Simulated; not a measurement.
# Ag2S6Ta, r2SCAN: a self-consistent calculation at fixed positions

Program: an electronic-structure code (development build), plane waves with its own PAW datasets. The cell is a crystal's, with a point defect. It was generated, and needn't be a real material.

## Input

Lengths are in Å, energies in eV and positions fractional. Keys for the starting density, mixing and convergence are left out.

```yaml
crystal:
  lattice:
    - [3.429293, 0.02467, -0.015774]
    - [1.663266, -6.915122, -0.004106]
    - [0.036211, 0.004167, -7.618206]
  atoms:
    - { symbol: Ag, position: [0.036212, 0.992978, 0.748015] }
    - { symbol: Ag, position: [0.968802, 0.988081, 0.244725] }
    - { symbol: S, position: [0.879673, 0.212594, 0.024134] }
    - { symbol: S, position: [0.134146, 0.764843, 0.492786] }
    - { symbol: S, position: [0.682962, 0.635807, 0.828413] }
    - { symbol: S, position: [0.310973, 0.360841, 0.319858] }
    - { symbol: Ta, position: [0.728275, 0.519291, 0.510801] }
    - { symbol: S, position: [0.64598, 0.69983, 0.198912] }
    - { symbol: S, position: [0.35355, 0.353173, 0.666452] }
kpoints:
  mp_grid: { grid: [5, 3, 3], shift: [0.0, 0.5, 0.5] }
magnetization:
  spin_polarized: false
scf:
  occupations: { method: fermi_dirac, width: 0.0159 }
  lower_state_search: "off"
hamiltonian:
  pseudopotentials: { kind: paw }
  xc: r2scan
basis:
  ecutwfc: 500
```

## Result

- Free energy: -30586.5907 eV per cell, -3398.5101 eV per atom (its zero depends on the PAW datasets)
- Energy extrapolated to zero smearing: -30586.5866 eV per cell
- Valence electrons: 87
- k-points at the start of the run: 23
- Spin: not polarised

Electrons near each atom are the smooth valence density's integral over a sphere (radii in Å: Ag 1.40, S 1.32, Ta 1.40). The spheres may overlap, only waves up to 11 Å⁻¹ are summed, and the values aren't ionic charges.

| Atom | Electrons |
|---|---|
| Ag 1 | 17.90 |
| Ag 2 | 18.13 |
| S 3 | 5.16 |
| S 4 | 5.55 |
| S 5 | 5.07 |
| S 6 | 5.28 |
| Ta 7 | 11.53 |
| S 8 | 5.11 |
| S 9 | 5.43 |

Long-wave Fourier components of the smooth valence density, as its integral over the cell times exp(-iG·r), in electrons:

| h k l | d, Å | Re | Im |
|---|---|---|---|
| 0 0 1 | 7.618 | -11.7 | -0.80 |
| 0 1 0 | 6.927 | 14.0 | 4.24 |
| 0 1 -1 | 5.128 | 10.6 | -1.99 |
| 0 1 1 | 5.122 | 12.5 | -5.60 |
| 0 0 2 | 3.809 | -22.7 | -2.70 |
| 0 2 0 | 3.463 | 24.4 | 1.75 |
| 1 0 0 | 3.340 | 23.6 | 6.51 |
| 0 1 -2 | 3.339 | -27.9 | -0.05 |
| 0 1 2 | 3.336 | -30.7 | -2.97 |
| 1 1 0 | 3.317 | 26.2 | -5.57 |
| 0 2 -1 | 3.154 | -8.18 | -7.08 |
| 0 2 1 | 3.152 | -4.61 | -1.75 |
| 1 0 1 | 3.069 | 6.18 | 0.83 |
| 1 1 1 | 3.051 | 6.11 | 0.53 |

This state isn't known to be the ground state.
